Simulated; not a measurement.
# Co3SI, PBE: a self-consistent calculation at fixed positions

Program: an electronic-structure code (development build), plane waves with its own PAW datasets. The cell is a known structure type with other elements put in, at an estimated volume. It was generated, and needn't be a real material.

## Input

Lengths are in Å, energies in eV and positions fractional. Keys for the starting density, mixing and convergence are left out.

```yaml
crystal:
  lattice:
    - [4.50542843, 0.0, 0.0]
    - [0.0, 4.50542843, 0.0]
    - [0.0, 0.0, 4.50542843]
  atoms:
    - { symbol: Co, position: [0.53, 0.8895, 0.0175], spin: 3, spin_axis: [0.0, 0.0, 1.0] }
    - { symbol: Co, position: [0.0175, 0.53, 0.8895], spin: -3, spin_axis: [0.0, 0.0, 1.0] }
    - { symbol: Co, position: [0.8895, 0.0175, 0.53], spin: 3, spin_axis: [0.0, 0.0, 1.0] }
    - { symbol: S, position: [0.0319, 0.0319, 0.0319] }
    - { symbol: I, position: [0.5, 0.5, 0.5] }
kpoints:
  mp_grid: { grid: [4, 4, 4], shift: [0.0, 0.0, 0.0] }
magnetization:
  noncollinear: true
  spin_orbit: false
scf:
  occupations: { method: fermi_dirac }
hamiltonian:
  pseudopotentials: { kind: paw }
  xc: pbe
basis:
  ecutwfc: 420
```

## Result

- Free energy: -23791.5386 eV per cell, -4758.3077 eV per atom (its zero depends on the PAW datasets)
- Energy extrapolated to zero smearing: -23791.4063 eV per cell
- Valence electrons: 74
- k-points at the start of the run: 36
- Spin: spinor wavefunctions
- Total spin moment of the cell: about (0.0, 0.0, 5.9) μB

Electrons near each atom are the smooth valence density's integral over a sphere (radii in Å: Co 1.39, S 1.32, I 1.40). The spheres may overlap, only waves up to 11 Å⁻¹ are summed, and the values aren't ionic charges. The spin moments are the program's own, under a smooth weight round each atom that overlaps its neighbours', so an atom can show some of a neighbour's spin and they needn't add up to the total.

| Atom | Electrons | Spin moment (x, y, z), μB |
|---|---|---|
| Co 1 | 16.42 | 0.00, 0.00, 1.80 |
| Co 2 | 16.42 | 0.00, 0.00, 1.80 |
| Co 3 | 16.42 | 0.00, 0.00, 1.80 |
| S 4 | 5.58 | 0.00, 0.00, 0.16 |
| I 5 | 15.03 | 0.00, 0.00, 0.15 |

Long-wave Fourier components of the smooth valence density, as its integral over the cell times exp(-iG·r), in electrons:

| h k l | d, Å | Re | Im |
|---|---|---|---|
| 0 0 1 | 4.505 | 2.36 | 9.69 |
| 0 1 0 | 4.505 | 2.36 | 9.69 |
| 1 0 0 | 4.505 | 2.36 | 9.69 |
| 0 1 1 | 3.186 | 0.31 | 3.56 |
| 0 1 -1 | 3.186 | 1.30 | 18.3 |
| 1 0 1 | 3.186 | 0.31 | 3.56 |
| 1 0 -1 | 3.186 | 1.30 | -18.3 |
| 1 1 0 | 3.186 | 0.31 | 3.56 |
| 1 -1 0 | 3.186 | 1.30 | 18.3 |
| 1 1 1 | 2.601 | -39.3 | -14.6 |
| 1 1 -1 | 2.601 | -31.0 | -5.48 |
| 1 -1 1 | 2.601 | -31.0 | -5.48 |
| 1 -1 -1 | 2.601 | -31.0 | 5.48 |
| 0 0 2 | 2.253 | 30.7 | 3.68 |

This state isn't known to be the ground state.
